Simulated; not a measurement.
# AlSiLi, a composed functional: a self-consistent calculation at fixed positions

Program: an electronic-structure code (development build), plane waves with its own PAW datasets. The cell is a crystal's, with a point defect. It was generated, and needn't be a real material.

## Input

Lengths are in Å, energies in eV and positions fractional. Keys for the starting density, mixing and convergence are left out.

```yaml
crystal:
  lattice:
    - [-0.014398, 2.822634, 2.790117]
    - [2.948692, -0.039402, 2.81512]
    - [2.929807, 2.828752, -0.020516]
  atoms:
    - { symbol: Al, position: [0.976015, 0.964107, 0.009963] }
    - { symbol: Si, position: [0.500545, 0.481497, 0.502307] }
    - { symbol: Li, position: [0.268184, 0.238247, 0.262664] }
kpoints:
  mp_grid: { grid: [5, 5, 5], shift: [0.5, 0.0, 0.5] }
magnetization:
  spin_polarized: false
scf:
  occupations: { method: fermi_dirac, width: 0.0357 }
  lower_state_search: "off"
hamiltonian:
  pseudopotentials: { kind: paw }
  xc:
    exchange: { pbe: { weight: 1.0, kappa: 1.005, mu: 0.1307 } }
    correlation: { pbe: { weight: 1.0, beta: 0.0524 } }
basis:
  ecutwfc: 420
```

## Result

- Free energy: -1350.6940 eV per cell, -450.2313 eV per atom (its zero depends on the PAW datasets)
- Energy extrapolated to zero smearing: -1350.6904 eV per cell
- Valence electrons: 10
- k-points at the start of the run: 63
- Spin: not polarised

Electrons near each atom are the smooth valence density's integral over a sphere (radii in Å: Al 1.40, Si 1.40, Li 1.40). The spheres may overlap, only waves up to 11 Å⁻¹ are summed, and the values aren't ionic charges.

| Atom | Electrons |
|---|---|
| Al 1 | 1.97 |
| Si 2 | 3.18 |
| Li 3 | 3.49 |

Long-wave Fourier components of the smooth valence density, as its integral over the cell times exp(-iG·r), in electrons:

| h k l | d, Å | Re | Im |
|---|---|---|---|
| 0 1 0 | 3.342 | -0.57 | -2.01 |
| 0 0 1 | 3.314 | -0.85 | -2.03 |
| 1 0 0 | 3.302 | -0.94 | -1.86 |
| 1 1 1 | 3.281 | -0.44 | 2.07 |
| 0 1 1 | 2.946 | -0.47 | 0.19 |
| 1 0 1 | 2.845 | -0.64 | 0.38 |
| 1 1 0 | 2.813 | -0.73 | 0.30 |
| 1 -1 0 | 2.058 | 1.40 | -0.27 |
| 1 2 1 | 2.036 | 1.41 | -0.10 |
| 1 1 2 | 2.035 | 1.38 | -0.30 |
| 1 0 -1 | 2.033 | 1.40 | -0.07 |
| 0 1 -1 | 2.016 | 1.33 | 0.19 |
| 2 1 1 | 1.984 | 1.27 | -0.39 |
| 0 2 1 | 1.772 | -0.09 | 1.32 |

This state isn't known to be the ground state.
